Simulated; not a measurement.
# Pt2Li4, a composed functional: a self-consistent calculation at fixed positions

Program: an electronic-structure code (development build), plane waves with its own PAW datasets. The cell is a known structure type with other elements put in, at an estimated volume, with no exact symmetry. It was generated, and needn't be a real material.

## Input

Lengths are in Å, energies in eV and positions fractional. Keys for the starting density, mixing and convergence are left out.

```yaml
crystal:
  lattice:
    - [2.1178529, 3.74547213, 0.01244035]
    - [-2.17869748, 3.78973224, 2.67336204]
    - [2.22305218, -3.79707756, 2.71825641]
  atoms:
    - { symbol: Pt, position: [0.994142, 0.000297, 0.985127] }
    - { symbol: Pt, position: [0.021798, 0.503372, 0.487976] }
    - { symbol: Li, position: [0.310838, 0.345145, 0.011914] }
    - { symbol: Li, position: [0.323142, 0.92728, 0.537122] }
    - { symbol: Li, position: [0.670889, 0.148938, 0.386751] }
    - { symbol: Li, position: [0.613398, 0.627272, 0.872709] }
kpoints:
  mp_grid: { grid: [5, 4, 4], shift: [0.0, 0.5, 0.5] }
magnetization:
  spin_polarized: false
scf:
  occupations: { method: fermi_dirac }
  lower_state_search: "off"
hamiltonian:
  pseudopotentials: { kind: paw }
  xc: { exchange: r2scan, correlation: pbesol }
basis:
  ecutwfc: 500
```

## Result

- Free energy: -25925.4900 eV per cell, -4320.9150 eV per atom (its zero depends on the PAW datasets)
- Energy extrapolated to zero smearing: -25925.4700 eV per cell
- Valence electrons: 48
- k-points at the start of the run: 40
- Spin: not polarised

Electrons near each atom are the smooth valence density's integral over a sphere (radii in Å: Pt 1.40, Li 1.40). The spheres may overlap, only waves up to 11 Å⁻¹ are summed, and the values aren't ionic charges.

| Atom | Electrons |
|---|---|
| Pt 1 | 17.02 |
| Pt 2 | 17.01 |
| Li 3 | 2.83 |
| Li 4 | 2.79 |
| Li 5 | 2.88 |
| Li 6 | 2.83 |

Long-wave Fourier components of the smooth valence density, as its integral over the cell times exp(-iG·r), in electrons:

| h k l | d, Å | Re | Im |
|---|---|---|---|
| 0 0 1 | 4.423 | -0.10 | 0.77 |
| 0 1 0 | 4.359 | 0.52 | -0.83 |
| 0 1 -1 | 3.783 | 23.6 | -1.41 |
| 1 1 -1 | 3.769 | 20.7 | -2.48 |
| 1 0 0 | 3.711 | 21.5 | -1.94 |
| 1 1 0 | 3.373 | 0.00 | 1.81 |
| 1 0 -1 | 3.353 | -0.43 | 1.98 |
| 0 1 1 | 2.696 | 13.2 | 0.03 |
| 1 1 -2 | 2.539 | -0.16 | 0.56 |
| 1 2 -1 | 2.523 | 1.11 | 4.02 |
| 1 0 1 | 2.512 | 0.18 | 0.77 |
| 1 -1 0 | 2.480 | 0.37 | 1.13 |
| 0 1 -2 | 2.298 | 0.29 | -0.39 |
| 0 2 -1 | 2.271 | -1.15 | -0.12 |

This state isn't known to be the ground state.
